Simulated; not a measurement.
# P2Ag2K4, PBE with spin-orbit coupling: a self-consistent calculation at fixed positions

Program: an electronic-structure code (development build), plane waves with its own PAW datasets. The cell is strained, with displaced atoms. It was generated, and needn't be a real material.

## Input

Lengths are in Å, energies in eV and positions fractional. Keys for the starting density, mixing and convergence are left out.

```yaml
crystal:
  lattice:
    - [5.01886, 3.83936, 0.001454]
    - [5.019922, -3.840716, 0.044209]
    - [-0.027752, 0.033142, -6.001644]
  atoms:
    - { symbol: P, position: [0.286795, 0.779832, 0.756297] }
    - { symbol: P, position: [0.767619, 0.263706, 0.308934] }
    - { symbol: Ag, position: [0.505949, 0.512349, 0.054849] }
    - { symbol: Ag, position: [0.49148, 0.451184, 0.501938] }
    - { symbol: K, position: [0.642412, 0.020288, 0.733572] }
    - { symbol: K, position: [0.304508, 0.001979, 0.274421] }
    - { symbol: K, position: [0.949851, 0.700542, 0.257095] }
    - { symbol: K, position: [0.037208, 0.259183, 0.811397] }
kpoints:
  mp_grid: { grid: [3, 3, 3], shift: [0.5, 0.0, 0.0] }
magnetization:
  noncollinear: true
  spin_orbit: true
scf:
  occupations: { method: fermi_dirac, width: 0.0101 }
hamiltonian:
  pseudopotentials: { kind: paw_fr }
  xc: pbe
basis:
  ecutwfc: 420
```

## Result

- Free energy: -22850.0332 eV per cell, -2856.2541 eV per atom (its zero depends on the PAW datasets)
- Energy extrapolated to zero smearing: -22850.0332 eV per cell
- Valence electrons: 84
- k-points at the start of the run: 14
- Spin: spinor wavefunctions, with every site's spin moment under 0.01 μB

Electrons near each atom are the smooth valence density's integral over a sphere (radii in Å: P 1.39, Ag 1.40, K 1.40). The spheres may overlap, only waves up to 11 Å⁻¹ are summed, and the values aren't ionic charges.

| Atom | Electrons |
|---|---|
| P 1 | 4.34 |
| P 2 | 4.70 |
| Ag 3 | 18.09 |
| Ag 4 | 18.30 |
| K 5 | 7.89 |
| K 6 | 7.86 |
| K 7 | 7.84 |
| K 8 | 7.86 |

Long-wave Fourier components of the smooth valence density, as the integral over the cell of the density times exp(-iG·r), in electrons:

| h k l | d, Å | Re | Im |
|---|---|---|---|
| 0 1 0 | 6.100 | -20.6 | -5.24 |
| 1 0 0 | 6.099 | -27.3 | -0.83 |
| 0 0 1 | 6.001 | -1.76 | -5.71 |
| 1 1 0 | 5.019 | 26.3 | 0.03 |
| 0 1 -1 | 4.309 | -8.45 | -3.01 |
| 1 0 1 | 4.285 | 2.27 | 1.59 |
| 1 0 -1 | 4.271 | 4.83 | -1.88 |
| 0 1 1 | 4.248 | 5.76 | 11.9 |
| 1 1 -1 | 3.868 | -0.25 | -4.78 |
| 1 -1 0 | 3.840 | 17.7 | -4.51 |
| 1 1 1 | 3.833 | -1.13 | -12.5 |
| 1 -1 1 | 3.251 | -17.4 | 0.69 |
| 1 -1 -1 | 3.218 | 20.0 | 12.2 |
| 1 2 0 | 3.068 | -33.7 | -8.21 |

This state isn't known to be the ground state.
